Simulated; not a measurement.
# B3C2Y2, HSE06: a self-consistent calculation at fixed positions

Program: an electronic-structure code (development build), plane waves with its own PAW datasets. The cell is strained, with displaced atoms. It was generated, and needn't be a real material.

## Input

Lengths are in Å, energies in eV and positions fractional. Keys for the starting density, mixing and convergence are left out.

```yaml
crystal:
  lattice:
    - [3.390688, -0.096775, -0.037227]
    - [1.890954, -6.559191, -0.007211]
    - [0.039698, 0.006016, -3.623664]
  atoms:
    - { symbol: B, position: [0.004461, 0.00103, 0.005018] }
    - { symbol: C, position: [0.09838, 0.796404, 0.995959] }
    - { symbol: C, position: [0.888588, 0.210476, 0.00319] }
    - { symbol: B, position: [0.222362, 0.563041, 0.001734] }
    - { symbol: B, position: [0.777155, 0.432929, 0.005231] }
    - { symbol: "Y", position: [0.36582, 0.267469, 0.486886] }
    - { symbol: "Y", position: [0.632267, 0.725035, 0.507748] }
kpoints:
  mp_grid: { grid: [3, 2, 3], shift: [0, 0, 0] }
magnetization:
  spin_polarized: false
scf:
  occupations: { method: fermi_dirac, width: 0.0475 }
hamiltonian:
  pseudopotentials: { kind: paw }
  xc: hse06
basis:
  ecutwfc: 420
```

## Result

The hybrid ran on the mesh above. Its free energy and density were then corrected to a 6×3×5 mesh, by adding the change that a PBE run showed between the two meshes.

- Free energy: -8675.2241 eV per cell, -1239.3177 eV per atom (its zero depends on the PAW datasets)
- Valence electrons: 39
- k-points at the start of the run: 10
- Spin: not polarised

Electrons near each atom are the smooth valence density's integral over a sphere (radii in Å: B 1.15, C 1.06, Y 1.40). The spheres may overlap, only waves up to 11 Å⁻¹ are summed, and the values aren't ionic charges.

| Atom | Electrons |
|---|---|
| B 1 | 4.17 |
| C 2 | 4.47 |
| C 3 | 4.52 |
| B 4 | 3.40 |
| B 5 | 3.54 |
| Y 6 | 9.11 |
| Y 7 | 9.10 |

Long-wave Fourier components of the smooth valence density, as its integral over the cell times exp(-iG·r), in electrons:

| h k l | d, Å | Re | Im |
|---|---|---|---|
| 0 1 0 | 6.503 | -2.75 | -0.17 |
| 0 0 1 | 3.623 | -1.63 | -0.34 |
| 1 1 0 | 3.324 | -0.83 | -0.18 |
| 0 2 0 | 3.251 | -11.9 | -0.28 |
| 1 0 0 | 3.231 | -1.35 | 0.09 |
| 0 1 -1 | 3.171 | 2.61 | -0.10 |
| 0 1 1 | 3.159 | 0.88 | -0.03 |
| 1 2 0 | 2.748 | 6.16 | 0.34 |
| 1 -1 0 | 2.595 | 5.66 | -0.23 |
| 1 1 1 | 2.475 | 10.2 | 0.25 |
| 1 0 1 | 2.438 | 9.28 | 0.22 |
| 0 2 -1 | 2.425 | 6.56 | 0.47 |
| 1 1 -1 | 2.425 | 9.14 | 0.11 |
| 0 2 1 | 2.414 | 6.71 | 0.61 |

This state isn't known to be the ground state.
